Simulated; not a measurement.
# O4Ti2Fe2, PBE +U: a self-consistent calculation at fixed positions

Program: an electronic-structure code (development build), plane waves with its own PAW datasets. The cell is a known structure type with other elements put in, at an estimated volume. It was generated, and needn't be a real material.

## Input

Lengths are in Å, energies in eV and positions fractional. Keys for the starting density, mixing and convergence are left out.

```yaml
crystal:
  lattice:
    - [3.09029243, 0.0, 0.0]
    - [-1.54514621, 2.6762754, 0.0]
    - [0.0, 0.0, 11.65758235]
  atoms:
    - { symbol: O, position: [0.3333, 0.6667, 0.0892] }
    - { symbol: O, position: [0.6666, 0.3333, 0.5892] }
    - { symbol: O, position: [0.3333, 0.6667, 0.4108] }
    - { symbol: O, position: [0.6667, 0.3334, 0.9108] }
    - { symbol: Ti, position: [0.3333, 0.6667, 0.25] }
    - { symbol: Ti, position: [0.6666, 0.3333, 0.75] }
    - { symbol: Fe, position: [0.0, 0.0, 0.0] }
    - { symbol: Fe, position: [0.0, 0.0, 0.5] }
kpoints:
  mp_grid: { grid: [7, 7, 2], shift: [0.0, 0.0, 0.0] }
magnetization:
  spin_polarized: true
scf:
  occupations: { method: fermi_dirac }
hamiltonian:
  pseudopotentials: { kind: paw }
  xc: pbe
  hubbard:
    projectors: all-electron-ortho-atomic
    sites:
      - { species: Fe, l: d, u_eff: 5.08 }
      - { species: Ti, l: d, u_eff: 5.13 }
basis:
  ecutwfc: 420
```

## Result

- Free energy: -16220.2704 eV per cell, -2027.5338 eV per atom (its zero depends on the PAW datasets)
- Energy extrapolated to zero smearing: -16220.2488 eV per cell
- Valence electrons: 80
- k-points at the start of the run: 50
- Spin: collinear
- Total spin moment of the cell: about 10.5 μB

Electrons near each atom are the smooth valence density's integral over a sphere (radii in Å: O 0.95, Ti 1.40, Fe 1.40). The spheres may overlap, only waves up to 11 Å⁻¹ are summed, and the values aren't ionic charges. The spin moments are the program's own, from other spheres that don't overlap.

| Atom | Electrons | Spin moment, μB |
|---|---|---|
| O 1 | 5.80 | 0.04 |
| O 2 | 5.80 | 0.04 |
| O 3 | 5.80 | 0.04 |
| O 4 | 5.80 | 0.04 |
| Ti 5 | 11.33 | 0.74 |
| Ti 6 | 11.33 | 0.74 |
| Fe 7 | 15.74 | 3.43 |
| Fe 8 | 15.74 | 3.43 |

Long-wave Fourier components of the smooth valence density, as its integral over the cell times exp(-iG·r), in electrons:

| h k l | d, Å | Re | Im |
|---|---|---|---|
| 0 0 2 | 5.829 | 18.2 | 0.00 |
| 0 0 4 | 2.914 | 25.0 | 0.00 |
| 0 1 0 | 2.676 | 6.39 | 0.00 |
| 1 0 0 | 2.676 | 6.36 | 0.00 |
| 1 -1 0 | 2.676 | 6.38 | 0.00 |
| 0 1 1 | 2.608 | 18.7 | 0.00 |
| 0 1 -1 | 2.608 | -18.7 | 0.00 |
| 1 0 1 | 2.608 | -18.7 | 0.00 |
| 1 0 -1 | 2.608 | 18.7 | 0.01 |
| 1 -1 1 | 2.608 | 18.7 | 0.01 |
| 1 -1 -1 | 2.608 | -18.7 | -0.01 |
| 0 1 2 | 2.432 | 22.6 | 0.00 |
| 0 1 -2 | 2.432 | 22.6 | 0.00 |
| 1 0 2 | 2.432 | 22.6 | 0.00 |

This state isn't known to be the ground state.
